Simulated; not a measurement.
# O, a composed functional: a self-consistent calculation at fixed positions

Program: an electronic-structure code (development build), plane waves with its own PAW datasets. The system is an isolated atom, molecule or cluster in a periodic box.

## Input

Lengths are in Å, energies in eV and positions fractional. Keys for the starting density, mixing and convergence are left out.

```yaml
crystal:
  lattice:
    - [10.375167, 0.0, 0.0]
    - [0.0, 10.631843, 0.0]
    - [0.0, 0.0, 10.363852]
  atoms:
    - { symbol: O, position: [0.5, 0.5, 0.5], spin: 2.0 }
kpoints:
  mp_grid: { grid: [1, 1, 1], shift: [0, 0, 0] }
magnetization:
  spin_polarized: true
scf:
  occupations: { method: gaussian, width: 0.017 }
hamiltonian:
  pseudopotentials: { kind: paw }
  xc:
    exchange: pbe
    correlation: pbe
    exx: { coeff: 0.165, omega: 0.158 }
basis:
  ecutwfc: 420
```

## Result

- Free energy: -561.9187 eV per cell, -561.9187 eV per atom (its zero depends on the PAW datasets)
- Valence electrons: 6
- k-points at the start of the run: 1
- Spin: collinear
- Total spin moment of the cell: about 2.0 μB

Electrons near each atom are the smooth valence density's integral over a sphere (radii in Å: O 0.95). The spheres may overlap, only waves up to 11 Å⁻¹ are summed, and the values aren't ionic charges. The spin moments are the program's own, from other spheres that don't overlap.

| Atom | Electrons | Spin moment, μB |
|---|---|---|
| O 1 | 5.03 | 2.00 |

Long-wave Fourier components of the smooth valence density, as its integral over the cell times exp(-iG·r), in electrons:

| h k l | d, Å | Re | Im |
|---|---|---|---|
| 0 1 0 | 10.632 | -5.79 | 0.00 |
| 1 0 0 | 10.375 | -5.82 | 0.00 |
| 0 0 1 | 10.364 | -5.82 | 0.00 |
| 1 1 0 | 7.425 | 5.62 | 0.00 |
| 1 -1 0 | 7.425 | 5.62 | 0.00 |
| 0 1 1 | 7.421 | 5.62 | 0.00 |
| 0 1 -1 | 7.421 | 5.62 | 0.00 |
| 1 0 1 | 7.332 | 5.65 | 0.00 |
| 1 0 -1 | 7.332 | 5.65 | 0.00 |
| 1 1 1 | 6.036 | -5.46 | 0.00 |
| 1 1 -1 | 6.036 | -5.46 | 0.00 |
| 1 -1 1 | 6.036 | -5.46 | 0.00 |
| 1 -1 -1 | 6.036 | -5.46 | 0.00 |
| 0 2 0 | 5.316 | 5.21 | 0.00 |

This state isn't known to be the ground state.
